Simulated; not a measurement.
# Cr6Al2B8, PBE: a self-consistent calculation at fixed positions

Program: an electronic-structure code (development build), plane waves with its own PAW datasets. The cell is a slab in vacuum. It was generated, and needn't be a real material.

## Input

Lengths are in Å, energies in eV and positions fractional. Keys for the starting density, mixing and convergence are left out.

```yaml
crystal:
  lattice:
    - [7.523197, 0.0, 0.0]
    - [-0.060596, 2.914073, 0.0]
    - [0.0, 0.0, 21.59681496]
  atoms:
    - { symbol: Cr, position: [0.318778, 0.958282, 0.39357655] }
    - { symbol: Cr, position: [0.31747, 0.04874, 0.52677778] }
    - { symbol: Cr, position: [0.685846, 0.032619, 0.39677269] }
    - { symbol: Cr, position: [0.685739, 0.031998, 0.53692325] }
    - { symbol: Al, position: [0.504012, 0.46977, 0.46380249] }
    - { symbol: Al, position: [0.505083, 0.498148, 0.59628273] }
    - { symbol: B, position: [0.189435, 0.511279, 0.4674149] }
    - { symbol: B, position: [0.209389, 0.504056, 0.59913878] }
    - { symbol: B, position: [0.795256, 0.51184, 0.47115382] }
    - { symbol: B, position: [0.789205, 0.530685, 0.60642345] }
    - { symbol: B, position: [0.127422, 0.530143, 0.39984368] }
    - { symbol: B, position: [0.119819, 0.465262, 0.52569154] }
    - { symbol: B, position: [0.901299, 0.464688, 0.40138291] }
    - { symbol: B, position: [0.897308, 0.502832, 0.53881142] }
    - { symbol: Cr, position: [0.019342, 0.990408, 0.46562672] }
    - { symbol: Cr, position: [0.018889, 0.009524, 0.59880482] }
kpoints:
  mp_grid: { grid: [3, 6, 1], shift: [0.0, 0.5, 0.0] }
magnetization:
  spin_polarized: false
scf:
  occupations: { method: fermi_dirac }
  lower_state_search: "off"
hamiltonian:
  pseudopotentials: { kind: paw }
  xc: pbe
efield:
  axis: 3
  dipole_correction: true
basis:
  ecutwfc: 420
```

## Result

- Free energy: -22581.3903 eV per cell, -1411.3369 eV per atom (its zero depends on the PAW datasets)
- Energy extrapolated to zero smearing: -22581.1640 eV per cell
- Valence electrons: 114
- k-points at the start of the run: 9
- Spin: not polarised

Electrons near each atom are the smooth valence density's integral over a sphere (radii in Å: Cr 1.40, Al 1.40, B 1.15). The spheres may overlap, only waves up to 11 Å⁻¹ are summed, and the values aren't ionic charges.

| Atom | Electrons |
|---|---|
| Cr 1 | 13.70 |
| Cr 2 | 14.43 |
| Cr 3 | 13.57 |
| Cr 4 | 14.30 |
| Al 5 | 3.03 |
| Al 6 | 2.63 |
| B 7 | 4.37 |
| B 8 | 3.12 |
| B 9 | 3.52 |
| B 10 | 2.99 |
| B 11 | 3.63 |
| B 12 | 4.33 |
| B 13 | 3.25 |
| B 14 | 3.81 |
| Cr 15 | 14.89 |
| Cr 16 | 14.05 |

Long-wave Fourier components of the smooth valence density, as its integral over the cell times exp(-iG·r), in electrons:

| h k l | d, Å | Re | Im |
|---|---|---|---|
| 0 0 1 | 21.597 | -100 | -5.22 |
| 0 0 2 | 10.798 | 65.3 | 7.04 |
| 1 0 0 | 7.522 | 11.3 | -3.23 |
| 0 0 3 | 7.199 | -24.2 | -3.89 |
| 1 0 1 | 7.103 | -11.0 | 10.2 |
| 1 0 -1 | 7.103 | -9.44 | -4.28 |
| 1 0 2 | 6.172 | 8.60 | -12.3 |
| 1 0 -2 | 6.172 | 6.02 | 7.70 |
| 0 0 4 | 5.399 | -7.41 | -3.19 |
| 1 0 3 | 5.201 | -4.92 | 7.80 |
| 1 0 -3 | 5.201 | -2.05 | -4.37 |
| 1 0 4 | 4.386 | 1.36 | 1.90 |
| 1 0 -4 | 4.386 | -1.56 | -5.16 |
| 0 0 5 | 4.319 | 20.8 | 11.2 |

This state isn't known to be the ground state.
